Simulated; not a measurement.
# OCNH5, a composed functional: a self-consistent calculation at fixed positions

Program: an electronic-structure code (development build), plane waves with its own PAW datasets. The system is an isolated atom, molecule or cluster in a periodic box.

## Input

Lengths are in Å, energies in eV and positions fractional. Keys for the starting density, mixing and convergence are left out.

```yaml
crystal:
  lattice:
    - [13.281038, 0.0, 0.0]
    - [0.0, 13.23628, 0.0]
    - [0.0, 0.0, 13.545233]
  atoms:
    - { symbol: O, position: [0.439991262, 0.541100072, 0.447369108] }
    - { symbol: C, position: [0.527363057, 0.48257437, 0.462889699] }
    - { symbol: "N", position: [0.580517504, 0.521496321, 0.549979764] }
    - { symbol: H, position: [0.402210079, 0.504673081, 0.394365121] }
    - { symbol: H, position: [0.575037555, 0.484351679, 0.399487247] }
    - { symbol: H, position: [0.505932755, 0.403570144, 0.47709098] }
    - { symbol: H, position: [0.597789921, 0.596429856, 0.535052615] }
    - { symbol: H, position: [0.527707551, 0.524978972, 0.605634879] }
kpoints:
  mp_grid: { grid: [1, 1, 1], shift: [0.0, 0.0, 0.0] }
magnetization:
  spin_polarized: false
scf:
  occupations: { method: fixed }
  lower_state_search: "off"
hamiltonian:
  pseudopotentials: { kind: paw }
  xc: { exchange: rpw86, correlation: lda }
basis:
  ecutwfc: 420
```

## Result

- Free energy: -1319.6677 eV per cell, -164.9585 eV per atom (its zero depends on the PAW datasets)
- Valence electrons: 20
- k-points at the start of the run: 1
- Spin: not polarised

Electrons near each atom are the smooth valence density's integral over a sphere (radii in Å: O 0.95, C 1.06, N 1.02, H 0.66). The spheres may overlap, only waves up to 11 Å⁻¹ are summed, and the values aren't ionic charges.

| Atom | Electrons |
|---|---|
| O 1 | 5.95 |
| C 2 | 4.89 |
| N 3 | 5.42 |
| H 4 | 0.98 |
| H 5 | 0.94 |
| H 6 | 0.90 |
| H 7 | 0.94 |
| H 8 | 0.95 |

Long-wave Fourier components of the smooth valence density, as its integral over the cell times exp(-iG·r), in electrons:

| h k l | d, Å | Re | Im |
|---|---|---|---|
| 0 0 1 | 13.545 | -18.3 | -1.71 |
| 1 0 0 | 13.281 | -17.9 | 1.56 |
| 0 1 0 | 13.236 | -18.9 | 1.87 |
| 1 0 1 | 9.483 | 14.9 | 0.21 |
| 1 0 -1 | 9.483 | 18.0 | -3.11 |
| 0 1 1 | 9.467 | 17.3 | -0.08 |
| 0 1 -1 | 9.467 | 17.4 | -3.33 |
| 1 1 0 | 9.375 | 17.1 | -3.06 |
| 1 -1 0 | 9.375 | 16.8 | 0.09 |
| 1 1 1 | 7.709 | -14.1 | 0.83 |
| 1 1 -1 | 7.709 | -17.2 | 4.78 |
| 1 -1 1 | 7.709 | -14.0 | -1.22 |
| 1 -1 -1 | 7.709 | -16.9 | 1.11 |
| 0 0 2 | 6.773 | 13.9 | 2.96 |

This state isn't known to be the ground state.
